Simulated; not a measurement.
# S4K2Cr2Ge, PBE: a self-consistent calculation at fixed positions

Program: an electronic-structure code (development build), plane waves with its own PAW datasets. The cell is a crystal's, with a point defect. It was generated, and needn't be a real material.

## Input

Lengths are in Å, energies in eV and positions fractional. Keys for the starting density, mixing and convergence are left out.

```yaml
crystal:
  lattice:
    - [5.459802, 3.057601, -0.008717]
    - [-1.938692, 3.263296, 0.063201]
    - [-0.010723, -2.039446, 7.173074]
  atoms:
    - { symbol: S, position: [0.126358, 0.402905, 0.852707] }
    - { symbol: S, position: [0.622147, 0.92988, 0.813951] }
    - { symbol: S, position: [0.345741, 0.104453, 0.174702] }
    - { symbol: S, position: [0.847312, 0.593874, 0.154751] }
    - { symbol: K, position: [0.257658, 0.752284, 0.484008] }
    - { symbol: K, position: [0.738785, 0.236409, 0.495259] }
    - { symbol: Cr, position: [0.993955, 0.014719, 0.004062] }
    - { symbol: Cr, position: [0.505852, 0.504722, 0.995586] }
    - { symbol: Ge, position: [0.783227, 0.332048, 0.905795] }
kpoints:
  mp_grid: { grid: [3, 5, 3], shift: [0.0, 0.0, 0.5] }
magnetization:
  spin_polarized: false
scf:
  occupations: { method: fermi_dirac }
  lower_state_search: "off"
hamiltonian:
  pseudopotentials: { kind: paw }
  xc: pbe
basis:
  ecutwfc: 420
```

## Result

- Free energy: -17728.0057 eV per cell, -1969.7784 eV per atom (its zero depends on the PAW datasets)
- Energy extrapolated to zero smearing: -17727.8629 eV per cell
- Valence electrons: 84
- k-points at the start of the run: 23
- Spin: not polarised

Electrons near each atom are the smooth valence density's integral over a sphere (radii in Å: S 1.32, K 1.40, Cr 1.40, Ge 1.40). The spheres may overlap, only waves up to 11 Å⁻¹ are summed, and the values aren't ionic charges.

| Atom | Electrons |
|---|---|
| S 1 | 5.57 |
| S 2 | 6.20 |
| S 3 | 5.37 |
| S 4 | 5.99 |
| K 5 | 7.88 |
| K 6 | 7.88 |
| Cr 7 | 14.22 |
| Cr 8 | 13.95 |
| Ge 9 | 15.82 |

Long-wave Fourier components of the smooth valence density, as its integral over the cell times exp(-iG·r), in electrons:

| h k l | d, Å | Re | Im |
|---|---|---|---|
| 0 0 1 | 7.200 | 31.5 | 6.14 |
| 1 0 0 | 6.189 | 1.64 | 13.0 |
| 1 0 -1 | 5.072 | 11.5 | 9.77 |
| 1 0 1 | 4.389 | -3.63 | 10.5 |
| 0 1 0 | 3.699 | -4.54 | -10.9 |
| 0 1 -1 | 3.638 | -11.3 | -5.92 |
| 0 0 2 | 3.600 | 29.5 | 11.2 |
| 1 0 -2 | 3.329 | 9.12 | 3.38 |
| 1 -1 0 | 3.258 | -2.17 | -1.85 |
| 1 1 -1 | 3.160 | 9.06 | -10.9 |
| 1 -1 1 | 3.113 | 13.4 | -7.67 |
| 1 1 0 | 3.098 | 26.3 | -7.72 |
| 2 0 0 | 3.095 | -2.01 | 3.36 |
| 0 1 1 | 3.026 | -0.17 | -10.8 |

This state isn't known to be the ground state.
